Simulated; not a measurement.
# Cr2O6Sr2, PBE +U: a self-consistent calculation at fixed positions

Program: an electronic-structure code (development build), plane waves with its own PAW datasets. The cell is a known structure type with other elements put in, at an estimated volume. It was generated, and needn't be a real material.

## Input

Lengths are in Å, energies in eV and positions fractional. Keys for the starting density, mixing and convergence are left out.

```yaml
crystal:
  lattice:
    - [0.0, 3.745038, 3.745038]
    - [3.745038, 0.0, 3.745038]
    - [3.745038, 3.745038, 0.0]
  atoms:
    - { symbol: Cr, position: [0.0, 0.0, 0.0], spin: 2.0 }
    - { symbol: Cr, position: [0.5, 0.5, 0.5], spin: -2.0 }
    - { symbol: O, position: [0.75, 0.25, 0.25] }
    - { symbol: O, position: [0.25, 0.75, 0.75] }
    - { symbol: O, position: [0.25, 0.75, 0.25] }
    - { symbol: O, position: [0.75, 0.25, 0.75] }
    - { symbol: O, position: [0.25, 0.25, 0.75] }
    - { symbol: O, position: [0.75, 0.75, 0.25] }
    - { symbol: Sr, position: [0.25, 0.25, 0.25] }
    - { symbol: Sr, position: [0.75, 0.75, 0.75] }
kpoints:
  mp_grid: { grid: [4, 4, 4], shift: [0.0, 0.0, 0.0] }
magnetization:
  spin_polarized: true
scf:
  occupations: { method: gaussian, width: 0.0983 }
hamiltonian:
  pseudopotentials: { kind: paw }
  xc: pbe
  hubbard:
    projectors: all-electron-ortho-atomic
    sites: [{ species: Cr, l: d, u_eff: 2.19 }]
basis:
  ecutwfc: 420
```

## Result

- Free energy: -17253.0031 eV per cell, -1725.3003 eV per atom (its zero depends on the PAW datasets)
- Energy extrapolated to zero smearing: -17252.9945 eV per cell
- Valence electrons: 84
- k-points at the start of the run: 36 (the crystal's symmetry wasn't imposed)
- Spin: collinear
- Total spin moment of the cell: about 0.0 μB

Electrons near each atom are the smooth valence density's integral over a sphere (radii in Å: Cr 1.40, O 0.95, Sr 1.40). The spheres may overlap, only waves up to 11 Å⁻¹ are summed, and the values aren't ionic charges. The spin moments are the program's own, from other spheres that don't overlap.

| Atom | Electrons | Spin moment, μB |
|---|---|---|
| Cr 1 | 15.13 | 1.55 |
| Cr 2 | 15.13 | -1.55 |
| O 3 | 5.78 | 0.00 |
| O 4 | 5.78 | 0.00 |
| O 5 | 5.78 | 0.00 |
| O 6 | 5.78 | 0.00 |
| O 7 | 5.78 | 0.00 |
| O 8 | 5.78 | 0.00 |
| Sr 9 | 8.17 | 0.00 |
| Sr 10 | 8.17 | 0.00 |

Long-wave Fourier components of the smooth valence density, as its integral over the cell times exp(-iG·r), in electrons:

| h k l | d, Å | Re | Im |
|---|---|---|---|
| 0 1 1 | 3.745 | 19.2 | 0.00 |
| 1 0 1 | 3.745 | 19.2 | 0.00 |
| 1 1 0 | 3.745 | 19.2 | 0.00 |
| 0 1 -1 | 2.648 | 16.5 | 0.00 |
| 1 0 -1 | 2.648 | 16.5 | 0.00 |
| 1 2 1 | 2.648 | 16.5 | 0.00 |
| 1 -1 0 | 2.648 | 16.4 | 0.00 |
| 2 1 1 | 2.648 | 16.5 | 0.00 |
| 1 1 2 | 2.648 | 16.6 | 0.00 |
| 0 1 2 | 2.258 | 0.03 | 0.00 |
| 0 2 1 | 2.258 | -0.02 | 0.00 |
| 1 0 2 | 2.258 | 0.03 | 0.00 |
| 1 -1 1 | 2.258 | 0.02 | 0.00 |
| 1 -1 -1 | 2.258 | 0.02 | 0.00 |

This state isn't known to be the ground state.
